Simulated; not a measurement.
# RhNdO2, a composed functional: a self-consistent calculation at fixed positions

Program: an electronic-structure code (development build), plane waves with its own PAW datasets. The cell is a known structure type with other elements put in, at an estimated volume. It was generated, and needn't be a real material.

## Input

Lengths are in Å, energies in eV and positions fractional. Keys for the starting density, mixing and convergence are left out.

```yaml
crystal:
  lattice:
    - [3.43582, 0.0, 0.0]
    - [-1.71791, 2.97551, 0.0]
    - [0.0, -1.983669, 6.393051]
  atoms:
    - { symbol: Rh, position: [0.5, 0.0, 0.5] }
    - { symbol: Nd, position: [0.0, 0.0, 0.0] }
    - { symbol: O, position: [0.111, 0.222, 0.333] }
    - { symbol: O, position: [0.889, 0.778, 0.667] }
kpoints:
  mp_grid: { grid: [6, 6, 3], shift: [0.0, 0.5, 0.0] }
magnetization:
  spin_polarized: false
scf:
  occupations: { method: fermi_dirac }
  lower_state_search: "off"
hamiltonian:
  pseudopotentials: { kind: paw }
  xc:
    exchange: { pbe: { weight: 1.0, kappa: 0.806, mu: 0.238 } }
    correlation: pbesol
basis:
  ecutwfc: 420
```

## Result

- Free energy: -14924.9071 eV per cell, -3731.2268 eV per atom (its zero depends on the PAW datasets)
- Energy extrapolated to zero smearing: -14924.6197 eV per cell
- Valence electrons: 43
- k-points at the start of the run: 33
- Spin: not polarised

Electrons near each atom are the smooth valence density's integral over a sphere (radii in Å: Rh 1.40, Nd 1.40, O 0.95). The spheres may overlap, only waves up to 11 Å⁻¹ are summed, and the values aren't ionic charges.

| Atom | Electrons |
|---|---|
| Rh 1 | 15.90 |
| Nd 2 | 11.85 |
| O 3 | 5.60 |
| O 4 | 5.60 |

Long-wave Fourier components of the smooth valence density, as its integral over the cell times exp(-iG·r), in electrons:

| h k l | d, Å | Re | Im |
|---|---|---|---|
| 0 0 1 | 6.393 | -9.27 | 0.00 |
| 0 0 2 | 3.196 | 13.6 | 0.00 |
| 1 0 0 | 2.940 | 2.63 | 0.00 |
| 1 -1 0 | 2.940 | 2.63 | 0.00 |
| 0 1 -1 | 2.940 | 2.63 | 0.00 |
| 0 1 0 | 2.842 | 17.8 | 0.00 |
| 1 0 -1 | 2.842 | 17.8 | 0.00 |
| 1 -1 1 | 2.842 | 17.8 | 0.00 |
| 1 0 1 | 2.528 | 6.90 | 0.00 |
| 1 -1 -1 | 2.528 | 6.90 | 0.00 |
| 0 1 -2 | 2.528 | 6.90 | 0.00 |
| 1 0 -2 | 2.351 | -10.7 | 0.00 |
| 1 -1 2 | 2.351 | -10.7 | 0.00 |
| 0 1 1 | 2.351 | -10.7 | 0.00 |

This state isn't known to be the ground state.
